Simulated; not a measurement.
# Y6Ni8Zn2, a composed functional: a self-consistent calculation at fixed positions

Program: an electronic-structure code (development build), plane waves with its own PAW datasets. The cell is a known structure type with other elements put in, at an estimated volume. It was generated, and needn't be a real material.

## Input

Lengths are in Å, energies in eV and positions fractional. Keys for the starting density, mixing and convergence are left out.

```yaml
crystal:
  lattice:
    - [3.218198, 0.0, 0.0]
    - [0.0, 26.640536, 0.0]
    - [0.0, 0.0, 3.240957]
  atoms:
    - { symbol: "Y", position: [0.0, 0.1224, 0.0] }
    - { symbol: "Y", position: [0.0, 0.8776, 0.0] }
    - { symbol: Ni, position: [0.0, 0.30476, 0.0] }
    - { symbol: Ni, position: [0.0, 0.69524, 0.0] }
    - { symbol: "Y", position: [0.0, 0.235, 0.5] }
    - { symbol: "Y", position: [0.0, 0.765, 0.5] }
    - { symbol: Ni, position: [0.5, 0.80476, 0.0] }
    - { symbol: Ni, position: [0.5, 0.19524, 0.0] }
    - { symbol: Ni, position: [0.5, 0.91598, 0.5] }
    - { symbol: Ni, position: [0.5, 0.08402, 0.5] }
    - { symbol: Zn, position: [0.5, 0.5, 0.0] }
    - { symbol: Ni, position: [0.0, 0.41598, 0.5] }
    - { symbol: Ni, position: [0.0, 0.58402, 0.5] }
    - { symbol: "Y", position: [0.5, 0.6224, 0.0] }
    - { symbol: "Y", position: [0.5, 0.3776, 0.0] }
    - { symbol: Zn, position: [0.0, 0.0, 0.0] }
kpoints:
  mp_grid: { grid: [6, 1, 6], shift: [0.0, 0.5, 0.0] }
magnetization:
  spin_polarized: false
scf:
  occupations: { method: cold, width: 0.1368 }
  lower_state_search: "off"
hamiltonian:
  pseudopotentials: { kind: paw }
  xc:
    exchange: { pbe: { weight: 1.0, kappa: 0.672, mu: 0.1069 } }
    correlation: lyp
basis:
  ecutwfc: 420
```

## Result

- Free energy: -75516.5853 eV per cell, -4719.7866 eV per atom (its zero depends on the PAW datasets)
- Energy extrapolated to zero smearing: -75516.5838 eV per cell
- Valence electrons: 234
- k-points at the start of the run: 16
- Spin: not polarised

Electrons near each atom are the smooth valence density's integral over a sphere (radii in Å: Y 1.40, Ni 1.38, Zn 1.40). The spheres may overlap, only waves up to 11 Å⁻¹ are summed, and the values aren't ionic charges.

| Atom | Electrons |
|---|---|
| Y 1 | 9.48 |
| Y 2 | 9.48 |
| Ni 3 | 17.72 |
| Ni 4 | 17.72 |
| Y 5 | 9.50 |
| Y 6 | 9.50 |
| Ni 7 | 18.07 |
| Ni 8 | 18.07 |
| Ni 9 | 17.77 |
| Ni 10 | 17.77 |
| Zn 11 | 10.89 |
| Ni 12 | 17.78 |
| Ni 13 | 17.78 |
| Y 14 | 9.44 |
| Y 15 | 9.44 |
| Zn 16 | 10.89 |

Long-wave Fourier components of the smooth valence density, as its integral over the cell times exp(-iG·r), in electrons:

| h k l | d, Å | Re | Im |
|---|---|---|---|
| 0 1 0 | 26.640 | 2.05 | 0.00 |
| 0 2 0 | 13.320 | -15.7 | 0.00 |
| 0 3 0 | 8.880 | -5.52 | 0.00 |
| 0 4 0 | 6.660 | -19.5 | 0.00 |
| 0 5 0 | 5.328 | 7.59 | 0.00 |
| 0 6 0 | 4.440 | -28.8 | 0.00 |
| 0 7 0 | 3.806 | -8.24 | 0.00 |
| 0 8 0 | 3.330 | -29.5 | 0.00 |
| 0 0 1 | 3.241 | 29.2 | 0.00 |
| 1 0 0 | 3.218 | 11.5 | 0.00 |
| 0 1 1 | 3.217 | -1.05 | 0.00 |
| 0 1 -1 | 3.217 | -1.05 | 0.00 |
| 1 1 0 | 3.195 | -32.8 | 0.00 |
| 1 -1 0 | 3.195 | -32.8 | 0.00 |

This state isn't known to be the ground state.
